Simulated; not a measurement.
# P2Cu2Th, PBE: a self-consistent calculation at fixed positions

Program: an electronic-structure code (development build), plane waves with its own PAW datasets. The cell is disordered. It was generated, and needn't be a real material.

## Input

Lengths are in Å, energies in eV and positions fractional. Keys for the starting density, mixing and convergence are left out.

```yaml
crystal:
  lattice:
    - [4.982108, 0.373725, -0.195791]
    - [-0.001978, 3.977922, -0.105617]
    - [0.894413, -0.022576, 5.157892]
  atoms:
    - { symbol: P, position: [0.303279, 0.563387, 0.1668] }
    - { symbol: P, position: [0.868168, 0.498144, 0.369503] }
    - { symbol: Cu, position: [0.163773, 0.023874, 0.500577] }
    - { symbol: Cu, position: [0.439744, 0.506001, 0.669705] }
    - { symbol: Th, position: [0.740371, 0.993333, 0.988188] }
kpoints:
  mp_grid: { grid: [4, 5, 4], shift: [0.5, 0.0, 0.0] }
magnetization:
  spin_polarized: false
scf:
  occupations: { method: methfessel_paxton, width: 0.0605 }
  lower_state_search: "off"
hamiltonian:
  pseudopotentials: { kind: paw }
  xc: pbe
basis:
  ecutwfc: 420
```

## Result

- Free energy: -27996.3423 eV per cell, -5599.2685 eV per atom (its zero depends on the PAW datasets)
- Energy extrapolated to zero smearing: -27996.3423 eV per cell
- Valence electrons: 60
- k-points at the start of the run: 40
- Spin: not polarised

Electrons near each atom are the smooth valence density's integral over a sphere (radii in Å: P 1.39, Cu 1.40, Th 1.40). The spheres may overlap, only waves up to 11 Å⁻¹ are summed, and the values aren't ionic charges.

| Atom | Electrons |
|---|---|
| P 1 | 4.54 |
| P 2 | 4.58 |
| Cu 3 | 18.44 |
| Cu 4 | 18.41 |
| Th 5 | 8.48 |

Long-wave Fourier components of the smooth valence density, as its integral over the cell times exp(-iG·r), in electrons:

| h k l | d, Å | Re | Im |
|---|---|---|---|
| 0 0 1 | 5.185 | -18.3 | 9.98 |
| 1 0 0 | 4.941 | -6.39 | -14.1 |
| 0 1 0 | 3.965 | 0.42 | -0.51 |
| 1 0 1 | 3.844 | 1.03 | 6.02 |
| 1 0 -1 | 3.359 | -6.89 | 31.1 |
| 1 1 0 | 3.220 | 19.4 | -4.67 |
| 0 1 -1 | 3.214 | -3.09 | 12.2 |
| 0 1 1 | 3.089 | -3.00 | -7.18 |
| 1 -1 0 | 2.978 | 21.2 | -1.21 |
| 1 1 1 | 2.805 | -15.1 | 26.8 |
| 1 -1 1 | 2.717 | -19.1 | 24.2 |
| 1 1 -1 | 2.672 | -6.68 | 3.29 |
| 0 0 2 | 2.593 | 8.23 | -11.2 |
| 2 0 0 | 2.470 | 0.15 | -1.20 |

This state isn't known to be the ground state.
